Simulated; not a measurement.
# Mg2W2O8, PBE: a self-consistent calculation at fixed positions

Program: an electronic-structure code (development build), plane waves with its own PAW datasets. The cell is strained, with displaced atoms. It was generated, and needn't be a real material.

## Input

Lengths are in Å, energies in eV and positions fractional. Keys for the starting density, mixing and convergence are left out.

```yaml
crystal:
  lattice:
    - [4.595469, -0.035876, -0.008391]
    - [-0.043416, 5.698171, -0.051648]
    - [-0.078931, -0.044389, 4.9108]
  atoms:
    - { symbol: Mg, position: [0.510828, 0.696674, 0.220651] }
    - { symbol: Mg, position: [0.485475, 0.336412, 0.730132] }
    - { symbol: W, position: [0.00164, 0.151045, 0.241958] }
    - { symbol: W, position: [0.003455, 0.839829, 0.762025] }
    - { symbol: O, position: [0.261002, 0.116732, 0.932163] }
    - { symbol: O, position: [0.806356, 0.093893, 0.563039] }
    - { symbol: O, position: [0.776498, 0.915731, 0.071804] }
    - { symbol: O, position: [0.207044, 0.889866, 0.440037] }
    - { symbol: O, position: [0.253087, 0.389747, 0.413666] }
    - { symbol: O, position: [0.765753, 0.39806, 0.117462] }
    - { symbol: O, position: [0.760451, 0.612457, 0.619737] }
    - { symbol: O, position: [0.236584, 0.608732, 0.891129] }
kpoints:
  mp_grid: { grid: [4, 3, 4], shift: [0.5, 0.0, 0.0] }
magnetization:
  spin_polarized: false
scf:
  occupations: { method: fermi_dirac }
  lower_state_search: "off"
hamiltonian:
  pseudopotentials: { kind: paw }
  xc: pbe
basis:
  ecutwfc: 420
```

## Result

- Free energy: -29163.5825 eV per cell, -2430.2985 eV per atom (its zero depends on the PAW datasets)
- Energy extrapolated to zero smearing: -29163.5825 eV per cell
- Valence electrons: 96
- k-points at the start of the run: 24
- Spin: not polarised

Electrons near each atom are the smooth valence density's integral over a sphere (radii in Å: Mg 1.40, W 1.40, O 0.95). The spheres may overlap, only waves up to 11 Å⁻¹ are summed, and the values aren't ionic charges.

| Atom | Electrons |
|---|---|
| Mg 1 | 9.52 |
| Mg 2 | 9.83 |
| W 3 | 13.58 |
| W 4 | 13.75 |
| O 5 | 5.80 |
| O 6 | 5.89 |
| O 7 | 5.96 |
| O 8 | 5.86 |
| O 9 | 5.73 |
| O 10 | 5.70 |
| O 11 | 5.76 |
| O 12 | 5.78 |

Long-wave Fourier components of the smooth valence density, as its integral over the cell times exp(-iG·r), in electrons:

| h k l | d, Å | Re | Im |
|---|---|---|---|
| 0 1 0 | 5.697 | 5.45 | 0.81 |
| 0 0 1 | 4.910 | 1.11 | 0.73 |
| 1 0 0 | 4.594 | 8.63 | -0.83 |
| 0 1 -1 | 3.753 | 4.56 | 4.16 |
| 0 1 1 | 3.686 | -3.22 | -0.59 |
| 1 -1 0 | 3.604 | 19.3 | 0.32 |
| 1 1 0 | 3.549 | 16.2 | 1.10 |
| 1 0 -1 | 3.385 | -3.59 | 0.87 |
| 1 0 1 | 3.325 | 1.10 | 0.48 |
| 1 1 -1 | 2.912 | 21.7 | -1.47 |
| 1 -1 -1 | 2.909 | -23.9 | -0.32 |
| 1 -1 1 | 2.902 | 22.1 | 2.59 |
| 0 2 0 | 2.849 | -5.12 | 1.19 |
| 1 1 1 | 2.842 | -25.8 | -1.80 |

This state isn't known to be the ground state.
